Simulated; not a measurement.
# Bi2F2, a composed functional: a self-consistent calculation at fixed positions

Program: an electronic-structure code (development build), plane waves with its own PAW datasets. The cell is a known structure type with other elements put in, at an estimated volume. It was generated, and needn't be a real material.

## Input

Lengths are in Å, energies in eV and positions fractional. Keys for the starting density, mixing and convergence are left out.

```yaml
crystal:
  lattice:
    - [1.986757, 3.441161, 0.0]
    - [-1.986757, 3.441161, 0.0]
    - [0.0, 0.0, 6.363444]
  atoms:
    - { symbol: Bi, position: [0.33333, 0.33334, 0.0] }
    - { symbol: Bi, position: [0.66666, 0.66667, 0.5] }
    - { symbol: F, position: [0.33333, 0.33334, 0.383] }
    - { symbol: F, position: [0.66666, 0.66667, 0.883] }
kpoints:
  mp_grid: { grid: [5, 5, 3], shift: [0.0, 0.0, 0.0] }
magnetization:
  spin_polarized: false
scf:
  occupations: { method: gaussian, width: 0.0123 }
  lower_state_search: "off"
hamiltonian:
  pseudopotentials: { kind: paw }
  xc: { exchange: { rpbe: 0.36, slater: 0.64 }, correlation: lyp }
basis:
  ecutwfc: 420
```

## Result

- Free energy: -25836.3750 eV per cell, -6459.0937 eV per atom (its zero depends on the PAW datasets)
- Energy extrapolated to zero smearing: -25836.3747 eV per cell
- Valence electrons: 44
- k-points at the start of the run: 10
- Spin: not polarised

Electrons near each atom are the smooth valence density's integral over a sphere (radii in Å: Bi 1.40, F 0.96). The spheres may overlap, only waves up to 11 Å⁻¹ are summed, and the values aren't ionic charges.

| Atom | Electrons |
|---|---|
| Bi 1 | 12.62 |
| Bi 2 | 12.62 |
| F 3 | 6.68 |
| F 4 | 6.68 |

Long-wave Fourier components of the smooth valence density, as its integral over the cell times exp(-iG·r), in electrons:

| h k l | d, Å | Re | Im |
|---|---|---|---|
| 0 1 0 | 3.441 | -14.6 | 0.00 |
| 1 0 0 | 3.441 | -14.6 | 0.00 |
| 1 1 0 | 3.441 | -14.6 | 0.00 |
| 0 0 2 | 3.182 | 17.7 | 11.0 |
| 0 1 1 | 3.027 | -6.30 | -6.68 |
| 0 1 -1 | 3.027 | 6.30 | -6.68 |
| 1 0 1 | 3.027 | -6.30 | -6.68 |
| 1 0 -1 | 3.027 | 6.30 | -6.68 |
| 1 1 1 | 3.027 | 6.30 | 6.68 |
| 1 1 -1 | 3.027 | -6.30 | 6.68 |
| 0 1 2 | 2.336 | -6.19 | -4.60 |
| 0 1 -2 | 2.336 | -6.19 | 4.60 |
| 1 0 2 | 2.336 | -6.19 | -4.60 |
| 1 0 -2 | 2.336 | -6.19 | 4.60 |

This state isn't known to be the ground state.
